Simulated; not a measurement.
# Bi2O4ClEu, PBE: a self-consistent calculation at fixed positions

Program: an electronic-structure code (development build), plane waves with its own PAW datasets. The cell is a slab in vacuum. It was generated, and needn't be a real material.

## Input

Lengths are in Å, energies in eV and positions fractional. Keys for the starting density, mixing and convergence are left out.

```yaml
crystal:
  lattice:
    - [3.897207, 0.0, 0.0]
    - [0.019591, -9.08483, 0.0]
    - [0.0, 0.0, 14.725358]
  atoms:
    - { symbol: Bi, position: [0.506844, 0.736598, 0.20072] }
    - { symbol: Bi, position: [0.532357, 0.282095, 0.200226] }
    - { symbol: O, position: [0.970493, 0.850023, 0.197447] }
    - { symbol: O, position: [0.488648, 0.864377, 0.065133] }
    - { symbol: O, position: [0.960958, 0.164237, 0.195789] }
    - { symbol: O, position: [0.49535, 0.161125, 0.078065] }
    - { symbol: Cl, position: [0.022027, 0.509096, 0.069949] }
    - { symbol: Eu, position: [0.053975, 0.002428, 0.062286] }
kpoints:
  mp_grid: { grid: [5, 2, 1], shift: [0.5, 0.5, 0.0] }
magnetization:
  spin_polarized: false
scf:
  occupations: { method: fermi_dirac }
  lower_state_search: "off"
hamiltonian:
  pseudopotentials: { kind: paw }
  xc: pbe
basis:
  ecutwfc: 420
```

## Result

- Free energy: -36903.2740 eV per cell, -4612.9093 eV per atom (its zero depends on the PAW datasets)
- Energy extrapolated to zero smearing: -36902.8830 eV per cell
- Valence electrons: 78
- k-points at the start of the run: 5
- Spin: not polarised

Electrons near each atom are the smooth valence density's integral over a sphere (radii in Å: Bi 1.40, O 0.95, Cl 1.28, Eu 1.40). The spheres may overlap, only waves up to 11 Å⁻¹ are summed, and the values aren't ionic charges.

| Atom | Electrons |
|---|---|
| Bi 1 | 12.67 |
| Bi 2 | 12.86 |
| O 3 | 5.62 |
| O 4 | 5.60 |
| O 5 | 5.65 |
| O 6 | 5.61 |
| Cl 7 | 6.09 |
| Eu 8 | 14.81 |

Long-wave Fourier components of the smooth valence density, as the integral over the cell of the density times exp(-iG·r), in electrons:

| h k l | d, Å | Re | Im |
|---|---|---|---|
| 0 0 1 | 14.725 | 45.0 | -53.2 |
| 0 1 0 | 9.085 | 18.5 | -0.53 |
| 0 1 1 | 7.732 | 14.6 | -9.02 |
| 0 1 -1 | 7.732 | 15.8 | 8.38 |
| 0 0 2 | 7.363 | -8.33 | -47.2 |
| 0 1 2 | 5.720 | 7.09 | -12.1 |
| 0 1 -2 | 5.720 | 9.06 | 12.8 |
| 0 0 3 | 4.909 | -18.5 | -8.94 |
| 0 2 0 | 4.542 | -10.0 | 2.32 |
| 0 2 1 | 4.341 | 7.76 | 17.9 |
| 0 2 -1 | 4.341 | 3.65 | -16.8 |
| 0 1 3 | 4.318 | 1.69 | -10.3 |
| 0 1 -3 | 4.318 | 3.21 | 12.5 |
| 1 0 0 | 3.897 | -3.92 | -0.49 |

This state isn't known to be the ground state. Spin polarisation was switched off, and a magnetic state may lie much lower.
